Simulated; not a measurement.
# NiCa15S16, r2SCAN: a self-consistent calculation at fixed positions

Program: an electronic-structure code (development build), plane waves with its own PAW datasets. The cell is a crystal's, with a point defect. It was generated, and needn't be a real material.

## Input

Lengths are in Å, energies in eV and positions fractional. Keys for the starting density, mixing and convergence are left out.

```yaml
crystal:
  lattice:
    - [-5.74317097, 5.74317097, 5.74317097]
    - [5.74317097, -5.74317097, 5.74317097]
    - [5.74317097, 5.74317097, -5.74317097]
  atoms:
    - { symbol: Ni, position: [0.0, 0.0, 0.0], spin: 2.0 }
    - { symbol: Ca, position: [0.0, 0.25, 0.75] }
    - { symbol: Ca, position: [0.0, 0.5, 0.5] }
    - { symbol: Ca, position: [0.0, 0.75, 0.25] }
    - { symbol: Ca, position: [0.25, 0.0, 0.75] }
    - { symbol: Ca, position: [0.25, 0.25, 0.5] }
    - { symbol: Ca, position: [0.25, 0.5, 0.25] }
    - { symbol: Ca, position: [0.25, 0.75, 0.0] }
    - { symbol: Ca, position: [0.5, 0.0, 0.5] }
    - { symbol: Ca, position: [0.5, 0.25, 0.25] }
    - { symbol: Ca, position: [0.5, 0.5, 0.0] }
    - { symbol: Ca, position: [0.5, 0.75, 0.75] }
    - { symbol: Ca, position: [0.75, 0.0, 0.25] }
    - { symbol: Ca, position: [0.75, 0.25, 0.0] }
    - { symbol: Ca, position: [0.75, 0.5, 0.75] }
    - { symbol: Ca, position: [0.75, 0.75, 0.5] }
    - { symbol: S, position: [0.5, 0.5, 0.5] }
    - { symbol: S, position: [0.5, 0.75, 0.25] }
    - { symbol: S, position: [0.5, 0.0, 0.0] }
    - { symbol: S, position: [0.5, 0.25, 0.75] }
    - { symbol: S, position: [0.75, 0.5, 0.25] }
    - { symbol: S, position: [0.743338809, 0.743338809, 0.0] }
    - { symbol: S, position: [0.743338809, 0.0, 0.743338809] }
    - { symbol: S, position: [0.75, 0.25, 0.5] }
    - { symbol: S, position: [0.0, 0.5, 0.0] }
    - { symbol: S, position: [0.0, 0.743338809, 0.743338809] }
    - { symbol: S, position: [0.0, 0.0, 0.5] }
    - { symbol: S, position: [0.0, 0.256661191, 0.256661191] }
    - { symbol: S, position: [0.25, 0.5, 0.75] }
    - { symbol: S, position: [0.25, 0.75, 0.5] }
    - { symbol: S, position: [0.256661191, 0.0, 0.256661191] }
    - { symbol: S, position: [0.256661191, 0.256661191, 0.0] }
kpoints:
  mp_grid: { grid: [3, 3, 3], shift: [0.5, 0.5, 0.5] }
magnetization:
  spin_polarized: true
scf:
  occupations: { method: fermi_dirac, width: 0.0484 }
hamiltonian:
  pseudopotentials: { kind: paw }
  xc: r2scan
basis:
  ecutwfc: 500
```

## Result

- Free energy: -47735.8932 eV per cell, -1491.7467 eV per atom (its zero depends on the PAW datasets)
- Energy extrapolated to zero smearing: -47735.8932 eV per cell
- Valence electrons: 264
- k-points at the start of the run: 4
- Spin: collinear

Electrons near each atom are the smooth valence density's integral over a sphere (radii in Å: Ni 1.38, Ca 1.40, S 1.32). The spheres may overlap, only waves up to 11 Å⁻¹ are summed, and the values aren't ionic charges. The spin moments are the program's own, from other spheres that don't overlap.

| Atom | Electrons | Spin moment, μB |
|---|---|---|
| Ni 1 | 16.57 | 1.58 |
| Ca 2 | 8.40 | 0.00 |
| Ca 3 | 8.43 | 0.01 |
| Ca 4 | 8.40 | 0.00 |
| Ca 5 | 8.40 | 0.00 |
| Ca 6 | 8.40 | 0.00 |
| Ca 7 | 8.40 | 0.00 |
| Ca 8 | 8.40 | 0.00 |
| Ca 9 | 8.43 | 0.01 |
| Ca 10 | 8.40 | 0.00 |
| Ca 11 | 8.43 | 0.01 |
| Ca 12 | 8.40 | 0.00 |
| Ca 13 | 8.40 | 0.00 |
| Ca 14 | 8.40 | 0.00 |
| Ca 15 | 8.40 | 0.00 |
| Ca 16 | 8.40 | 0.00 |
| S 17 | 5.40 | 0.00 |
| S 18 | 5.41 | 0.00 |
| S 19 | 5.40 | 0.00 |
| S 20 | 5.41 | 0.00 |
| S 21 | 5.41 | 0.00 |
| S 22 | 5.36 | 0.06 |
| S 23 | 5.36 | 0.06 |
| S 24 | 5.41 | 0.00 |
| S 25 | 5.40 | 0.00 |
| S 26 | 5.36 | 0.06 |
| S 27 | 5.40 | 0.00 |
| S 28 | 5.36 | 0.06 |
| S 29 | 5.41 | 0.00 |
| S 30 | 5.41 | 0.00 |
| S 31 | 5.36 | 0.06 |
| S 32 | 5.36 | 0.06 |

Long-wave Fourier components of the smooth valence density, as its integral over the cell times exp(-iG·r), in electrons:

| h k l | d, Å | Re | Im |
|---|---|---|---|
| 0 0 1 | 8.122 | 7.20 | 0.00 |
| 0 1 0 | 8.122 | 7.20 | 0.00 |
| 0 1 -1 | 8.122 | 7.20 | 0.00 |
| 1 0 0 | 8.122 | 7.20 | 0.00 |
| 1 0 -1 | 8.122 | 7.20 | 0.00 |
| 1 -1 0 | 8.122 | 7.20 | 0.00 |
| 1 1 -1 | 5.743 | 8.20 | 0.00 |
| 1 -1 1 | 5.743 | 8.20 | 0.00 |
| 1 -1 -1 | 5.743 | 8.20 | 0.00 |
| 0 1 1 | 4.689 | 7.51 | 0.00 |
| 0 1 -2 | 4.689 | 7.51 | 0.00 |
| 1 0 1 | 4.689 | 7.51 | 0.00 |
| 1 0 -2 | 4.689 | 7.51 | 0.00 |
| 1 -2 0 | 4.689 | 7.51 | 0.00 |

This state isn't known to be the ground state.
